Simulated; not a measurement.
# P2Cu2Ca, HSE06: a self-consistent calculation at fixed positions

Program: an electronic-structure code (development build), plane waves with its own PAW datasets. The cell is a known structure type with other elements put in, at an estimated volume. It was generated, and needn't be a real material.

## Input

Lengths are in Å, energies in eV and positions fractional. Keys for the starting density, mixing and convergence are left out.

```yaml
crystal:
  lattice:
    - [0.0, 3.904011, 0.0]
    - [3.904011, 0.0, 0.0]
    - [1.952005, 1.952005, -5.055972]
  atoms:
    - { symbol: P, position: [0.3643, 0.3643, 0.2714], spin: 0.0 }
    - { symbol: P, position: [0.6357, 0.6357, 0.7286], spin: 0.0 }
    - { symbol: Cu, position: [0.75, 0.25, 0.5], spin: 1.0 }
    - { symbol: Cu, position: [0.25, 0.75, 0.5], spin: 1.0 }
    - { symbol: Ca, position: [0.0, 0.0, 0.0], spin: 0.0 }
kpoints:
  mp_grid: { grid: [3, 3, 2], shift: [0, 0, 0] }
magnetization:
  spin_polarized: true
scf:
  occupations: { method: fermi_dirac }
hamiltonian:
  pseudopotentials: { kind: paw }
  xc: hse06
basis:
  ecutwfc: 420
```

## Result

The hybrid ran on the mesh above. Its free energy and density were then corrected to a 5×5×4 mesh, by adding the change that a PBE run showed between the two meshes.

- Free energy: -16580.7755 eV per cell, -3316.1551 eV per atom (its zero depends on the PAW datasets)
- Valence electrons: 58
- k-points at the start of the run: 8
- Spin: collinear, with every site's spin moment under 0.01 μB

Electrons near each atom are the smooth valence density's integral over a sphere (radii in Å: P 1.39, Cu 1.40, Ca 1.40). The spheres may overlap, only waves up to 11 Å⁻¹ are summed, and the values aren't ionic charges.

| Atom | Electrons |
|---|---|
| P 1 | 4.81 |
| P 2 | 4.81 |
| Cu 3 | 19.13 |
| Cu 4 | 19.13 |
| Ca 5 | 8.48 |

Long-wave Fourier components of the smooth valence density, as its integral over the cell times exp(-iG·r), in electrons:

| h k l | d, Å | Re | Im |
|---|---|---|---|
| 0 0 1 | 5.056 | -27.5 | 0.00 |
| 0 1 0 | 3.642 | 3.13 | 0.00 |
| 0 1 1 | 3.642 | 3.12 | 0.00 |
| 1 0 0 | 3.642 | 3.13 | 0.00 |
| 1 0 1 | 3.642 | 3.12 | 0.00 |
| 1 -1 0 | 2.761 | -20.0 | 0.00 |
| 1 1 1 | 2.761 | -20.0 | 0.00 |
| 0 1 2 | 2.551 | 6.71 | 0.00 |
| 0 1 -1 | 2.551 | 6.73 | 0.00 |
| 1 0 2 | 2.551 | 6.71 | 0.00 |
| 1 0 -1 | 2.551 | 6.73 | 0.00 |
| 0 0 2 | 2.528 | 29.2 | 0.00 |
| 1 1 0 | 2.423 | 30.4 | 0.00 |
| 1 1 2 | 2.423 | 30.4 | 0.00 |

This state isn't known to be the ground state.
